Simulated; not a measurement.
# B8Er4C8, BLYP: a self-consistent calculation at fixed positions

Program: an electronic-structure code (development build), plane waves with its own PAW datasets. The cell is strained, with displaced atoms. It was generated, and needn't be a real material.

## Input

Lengths are in Å, energies in eV and positions fractional. Keys for the starting density, mixing and convergence are left out.

```yaml
crystal:
  lattice:
    - [5.475396, 0.074277, -0.011741]
    - [0.074277, 5.423684, 0.00991]
    - [-0.015441, 0.013033, 7.134725]
  atoms:
    - { symbol: B, position: [0.375488, 0.857872, 0.244927] }
    - { symbol: B, position: [0.36005, 0.860631, 0.751014] }
    - { symbol: B, position: [0.135683, 0.342491, 0.253087] }
    - { symbol: B, position: [0.140139, 0.341042, 0.740812] }
    - { symbol: B, position: [0.637441, 0.134037, 0.259413] }
    - { symbol: B, position: [0.635601, 0.142559, 0.742802] }
    - { symbol: B, position: [0.869784, 0.63024, 0.245304] }
    - { symbol: B, position: [0.857192, 0.653142, 0.757367] }
    - { symbol: Er, position: [0.004058, 0.004873, 0.003431] }
    - { symbol: Er, position: [0.000264, 0.99767, 0.503008] }
    - { symbol: Er, position: [0.498035, 0.506854, 0.993556] }
    - { symbol: Er, position: [0.495654, 0.491828, 0.51182] }
    - { symbol: C, position: [0.158902, 0.66319, 0.24609] }
    - { symbol: C, position: [0.154374, 0.660406, 0.74422] }
    - { symbol: C, position: [0.341255, 0.160285, 0.249518] }
    - { symbol: C, position: [0.331071, 0.164127, 0.739754] }
    - { symbol: C, position: [0.843594, 0.330429, 0.247077] }
    - { symbol: C, position: [0.843586, 0.348484, 0.752629] }
    - { symbol: C, position: [0.652351, 0.849111, 0.240055] }
    - { symbol: C, position: [0.643679, 0.846988, 0.754013] }
kpoints:
  mp_grid: { grid: [4, 4, 3], shift: [0.0, 0.5, 0.0] }
magnetization:
  spin_polarized: false
scf:
  occupations: { method: fermi_dirac }
  lower_state_search: "off"
hamiltonian:
  pseudopotentials: { kind: paw }
  xc: blyp
basis:
  ecutwfc: 420
```

## Result

- Free energy: -51707.0920 eV per cell, -2585.3546 eV per atom (its zero depends on the PAW datasets)
- Energy extrapolated to zero smearing: -51706.0606 eV per cell
- Valence electrons: 144
- k-points at the start of the run: 24
- Spin: not polarised

Electrons near each atom are the smooth valence density's integral over a sphere (radii in Å: B 1.15, Er 1.40, C 1.06). The spheres may overlap, only waves up to 11 Å⁻¹ are summed, and the values aren't ionic charges.

| Atom | Electrons |
|---|---|
| B 1 | 3.74 |
| B 2 | 3.72 |
| B 3 | 3.71 |
| B 4 | 3.86 |
| B 5 | 3.75 |
| B 6 | 3.56 |
| B 7 | 3.52 |
| B 8 | 3.63 |
| Er 9 | 20.10 |
| Er 10 | 20.11 |
| Er 11 | 20.09 |
| Er 12 | 20.10 |
| C 13 | 4.15 |
| C 14 | 4.15 |
| C 15 | 4.32 |
| C 16 | 4.39 |
| C 17 | 4.25 |
| C 18 | 4.17 |
| C 19 | 4.32 |
| C 20 | 4.33 |

Long-wave Fourier components of the smooth valence density, as its integral over the cell times exp(-iG·r), in electrons:

| h k l | d, Å | Re | Im |
|---|---|---|---|
| 0 0 1 | 7.135 | 0.04 | 2.24 |
| 1 0 0 | 5.474 | -0.14 | -1.62 |
| 0 1 0 | 5.422 | 0.84 | -0.91 |
| 1 0 -1 | 4.352 | -0.25 | 2.39 |
| 1 0 1 | 4.334 | 0.27 | -1.60 |
| 0 1 1 | 4.325 | -0.34 | -0.71 |
| 0 1 -1 | 4.309 | 0.10 | 3.97 |
| 1 1 0 | 3.906 | 53.7 | -0.51 |
| 1 -1 0 | 3.801 | 53.5 | 0.78 |
| 0 0 2 | 3.567 | 27.8 | -3.49 |
| 1 1 -1 | 3.427 | -0.16 | -4.72 |
| 1 1 1 | 3.425 | 0.13 | -1.61 |
| 1 -1 -1 | 3.362 | -0.41 | -0.53 |
| 1 -1 1 | 3.347 | 0.48 | 3.98 |

This state isn't known to be the ground state.
